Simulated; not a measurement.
# SnLiMgPd, a composed functional: a self-consistent calculation at fixed positions

Program: an electronic-structure code (development build), plane waves with its own PAW datasets. The cell is strained, with displaced atoms. It was generated, and needn't be a real material.

## Input

Lengths are in Å, energies in eV and positions fractional. Keys for the starting density, mixing and convergence are left out.

```yaml
crystal:
  lattice:
    - [0.051364, 3.288993, 3.255323]
    - [3.336122, -0.027609, 3.334296]
    - [3.323042, 3.354887, -0.01453]
  atoms:
    - { symbol: Sn, position: [0.00296, 0.982423, 0.003727], spin: 0.0 }
    - { symbol: Li, position: [0.755672, 0.768954, 0.733913], spin: 0.0 }
    - { symbol: Mg, position: [0.429082, 0.48685, 0.563187], spin: 0.0 }
    - { symbol: Pd, position: [0.283653, 0.199045, 0.215818], spin: 1.0 }
kpoints:
  mp_grid: { grid: [3, 3, 3], shift: [0, 0, 0] }
magnetization:
  spin_polarized: true
scf:
  occupations: { method: fermi_dirac, width: 0.0477 }
hamiltonian:
  pseudopotentials: { kind: paw }
  xc: { exchange: pbesol, correlation: pbesol, exx: { coeff: 0.381 } }
basis:
  ecutwfc: 420
```

## Result

The hybrid ran on the mesh above. Its free energy and density were then corrected to a 5×5×5 mesh, by adding the change that a PBEsol run showed between the two meshes.

- Free energy: -15049.2730 eV per cell, -3762.3183 eV per atom (its zero depends on the PAW datasets)
- Valence electrons: 45
- k-points at the start of the run: 14
- Spin: collinear, with every site's spin moment under 0.01 μB

Electrons near each atom are the smooth valence density's integral over a sphere (radii in Å: Sn 1.40, Li 1.40, Mg 1.40, Pd 1.40). The spheres may overlap, only waves up to 11 Å⁻¹ are summed, and the values aren't ionic charges.

| Atom | Electrons |
|---|---|
| Sn 1 | 12.28 |
| Li 2 | 2.78 |
| Mg 3 | 8.94 |
| Pd 4 | 17.40 |

Long-wave Fourier components of the smooth valence density, as the integral over the cell of the density times exp(-iG·r), in electrons:

| h k l | d, Å | Re | Im |
|---|---|---|---|
| 0 1 0 | 3.872 | 6.64 | -10.6 |
| 0 0 1 | 3.851 | 5.37 | -8.55 |
| 1 1 1 | 3.830 | -2.50 | 10.6 |
| 1 0 0 | 3.751 | -0.14 | -14.8 |
| 1 0 1 | 3.335 | 1.65 | -0.20 |
| 0 1 1 | 3.303 | 3.02 | -7.92 |
| 1 1 0 | 3.301 | 0.68 | 3.50 |
| 0 1 -1 | 2.380 | 22.8 | 4.37 |
| 1 1 2 | 2.361 | 21.9 | 3.42 |
| 1 2 1 | 2.358 | 21.3 | 7.70 |
| 1 -1 0 | 2.333 | 21.5 | -3.05 |
| 2 1 1 | 2.313 | 21.9 | 4.60 |
| 1 0 -1 | 2.312 | 20.1 | 0.76 |
| 1 0 2 | 2.026 | -1.52 | 7.49 |

This state isn't known to be the ground state.
